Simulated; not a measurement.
# Cl8Tl2PdBe2, a composed functional: a self-consistent calculation at fixed positions

Program: an electronic-structure code (development build), plane waves with its own PAW datasets. The cell is a known structure type with other elements put in, then strained and with its atoms displaced. It was generated, and needn't be a real material.

## Input

Lengths are in Å, energies in eV and positions fractional. Keys for the starting density, mixing and convergence are left out.

```yaml
crystal:
  lattice:
    - [5.547268, 3.285226, -0.001033]
    - [5.546026, -3.28313, 3.9e-05]
    - [3.152003, 0.002062, -8.984498]
  atoms:
    - { symbol: Cl, position: [0.886459, 0.921782, 0.697713] }
    - { symbol: Cl, position: [0.07652, 0.118173, 0.289039] }
    - { symbol: Tl, position: [0.420653, 0.37537, 0.830298] }
    - { symbol: Tl, position: [0.598891, 0.608606, 0.180123] }
    - { symbol: Pd, position: [0.995899, 0.000851, 0.012032] }
    - { symbol: Cl, position: [0.353041, 0.356184, 0.491762] }
    - { symbol: Cl, position: [0.654132, 0.656823, 0.504842] }
    - { symbol: Be, position: [0.119223, 0.119415, 0.587366] }
    - { symbol: Be, position: [0.87942, 0.870417, 0.397688] }
    - { symbol: Cl, position: [0.87638, 0.386972, 0.871193] }
    - { symbol: Cl, position: [0.614839, 0.095997, 0.117001] }
    - { symbol: Cl, position: [0.080028, 0.649302, 0.119053] }
    - { symbol: Cl, position: [0.391515, 0.87466, 0.874104] }
kpoints:
  mp_grid: { grid: [3, 3, 2], shift: [0.0, 0.0, 0.0] }
magnetization:
  spin_polarized: false
scf:
  occupations: { method: fermi_dirac }
  lower_state_search: "off"
hamiltonian:
  pseudopotentials: { kind: paw }
  xc: { exchange: r2scan, correlation: pbe }
basis:
  ecutwfc: 500
```

## Result

- Free energy: -38764.6689 eV per cell, -2981.8976 eV per atom (its zero depends on the PAW datasets)
- Energy extrapolated to zero smearing: -38764.6689 eV per cell
- Valence electrons: 104
- k-points at the start of the run: 10
- Spin: not polarised

Electrons near each atom are the smooth valence density's integral over a sphere (radii in Å: Cl 1.28, Tl 1.40, Pd 1.40, Be 1.31). The spheres may overlap, only waves up to 11 Å⁻¹ are summed, and the values aren't ionic charges.

| Atom | Electrons |
|---|---|
| Cl 1 | 6.16 |
| Cl 2 | 6.15 |
| Tl 3 | 11.13 |
| Tl 4 | 11.13 |
| Pd 5 | 17.70 |
| Cl 6 | 6.15 |
| Cl 7 | 6.16 |
| Be 8 | 0.92 |
| Be 9 | 0.96 |
| Cl 10 | 6.27 |
| Cl 11 | 6.33 |
| Cl 12 | 6.46 |
| Cl 13 | 6.25 |

Long-wave Fourier components of the smooth valence density, as its integral over the cell times exp(-iG·r), in electrons:

| h k l | d, Å | Re | Im |
|---|---|---|---|
| 0 0 1 | 8.984 | 27.2 | -1.45 |
| 1 0 0 | 5.564 | 2.44 | 4.20 |
| 0 1 0 | 5.563 | 5.08 | -0.03 |
| 1 1 1 | 5.360 | 7.48 | 0.24 |
| 1 1 0 | 5.234 | 18.2 | 0.29 |
| 1 0 1 | 5.155 | 14.8 | -2.06 |
| 0 1 1 | 5.152 | 19.1 | -0.48 |
| 0 0 2 | 4.492 | 6.04 | -1.80 |
| 0 1 -1 | 4.397 | 5.16 | 0.88 |
| 1 0 -1 | 4.396 | 6.09 | 3.49 |
| 1 1 2 | 4.156 | 13.4 | 1.64 |
| 1 1 -1 | 3.985 | 25.6 | 0.79 |
| 1 0 2 | 3.842 | 20.9 | -5.25 |
| 0 1 2 | 3.840 | 22.7 | -3.38 |

This state isn't known to be the ground state.
